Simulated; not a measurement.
# Ca4Ga4Pt4, r2SCAN with spin-orbit coupling: a self-consistent calculation at fixed positions

Program: an electronic-structure code (development build), plane waves with its own PAW datasets. The cell is strained, with displaced atoms. It was generated, and needn't be a real material.

## Input

Lengths are in Å, energies in eV and positions fractional. Keys for the starting density, mixing and convergence are left out.

```yaml
crystal:
  lattice:
    - [7.065441, 0.002071, 0.167743]
    - [0.001277, 4.366818, 0.001829]
    - [0.17734, 0.003136, 7.58678]
  atoms:
    - { symbol: Ca, position: [0.001805, 0.223478, 0.68415] }
    - { symbol: Ca, position: [0.544801, 0.805395, 0.173252] }
    - { symbol: Ca, position: [0.507401, 0.208119, 0.85385] }
    - { symbol: Ca, position: [0.009005, 0.743424, 0.277406] }
    - { symbol: Ga, position: [0.161175, 0.220568, 0.031408] }
    - { symbol: Ga, position: [0.316639, 0.697495, 0.585182] }
    - { symbol: Ga, position: [0.656811, 0.218919, 0.386336] }
    - { symbol: Ga, position: [0.816886, 0.731193, 0.893891] }
    - { symbol: Pt, position: [0.322589, 0.256843, 0.41039] }
    - { symbol: Pt, position: [0.216291, 0.783406, 0.878134] }
    - { symbol: Pt, position: [0.765401, 0.219406, 0.096996] }
    - { symbol: Pt, position: [0.723016, 0.770676, 0.593122] }
kpoints:
  mp_grid: { grid: [3, 4, 3], shift: [0.0, 0.0, 0.0] }
magnetization:
  noncollinear: true
  spin_orbit: true
scf:
  occupations: { method: cold, width: 0.012 }
hamiltonian:
  pseudopotentials: { kind: paw_fr }
  xc: r2scan
basis:
  ecutwfc: 500
```

## Result

- Free energy: -72490.8562 eV per cell, -6040.9047 eV per atom (its zero depends on the PAW datasets)
- Energy extrapolated to zero smearing: -72490.8562 eV per cell
- Valence electrons: 164
- k-points at the start of the run: 19
- Spin: spinor wavefunctions, with every site's spin moment under 0.01 μB

Electrons near each atom are the smooth valence density's integral over a sphere (radii in Å: Ca 1.40, Ga 1.40, Pt 1.40). The spheres may overlap, only waves up to 11 Å⁻¹ are summed, and the values aren't ionic charges.

| Atom | Electrons |
|---|---|
| Ca 1 | 8.56 |
| Ca 2 | 8.82 |
| Ca 3 | 8.68 |
| Ca 4 | 8.45 |
| Ga 5 | 12.35 |
| Ga 6 | 12.38 |
| Ga 7 | 12.56 |
| Ga 8 | 12.30 |
| Pt 9 | 17.12 |
| Pt 10 | 17.28 |
| Pt 11 | 17.33 |
| Pt 12 | 17.06 |

Long-wave Fourier components of the smooth valence density, as the integral over the cell of the density times exp(-iG·r), in electrons:

| h k l | d, Å | Re | Im |
|---|---|---|---|
| 0 0 1 | 7.580 | 3.97 | 4.27 |
| 1 0 0 | 7.060 | -4.92 | 3.79 |
| 1 0 1 | 5.292 | 24.5 | 9.53 |
| 1 0 -1 | 5.049 | 8.68 | -4.32 |
| 0 1 0 | 4.367 | 11.5 | -0.54 |
| 0 0 2 | 3.790 | 17.4 | 5.91 |
| 0 1 1 | 3.785 | -19.7 | -4.85 |
| 0 1 -1 | 3.783 | 33.8 | -1.44 |
| 1 1 0 | 3.715 | -2.58 | 10.6 |
| 1 -1 0 | 3.713 | -0.51 | -1.21 |
| 2 0 0 | 3.530 | -40.2 | -5.15 |
| 1 0 2 | 3.407 | 13.2 | -10.7 |
| 1 1 1 | 3.370 | 15.3 | -9.92 |
| 1 -1 1 | 3.366 | -12.3 | 0.50 |

This state isn't known to be the ground state.
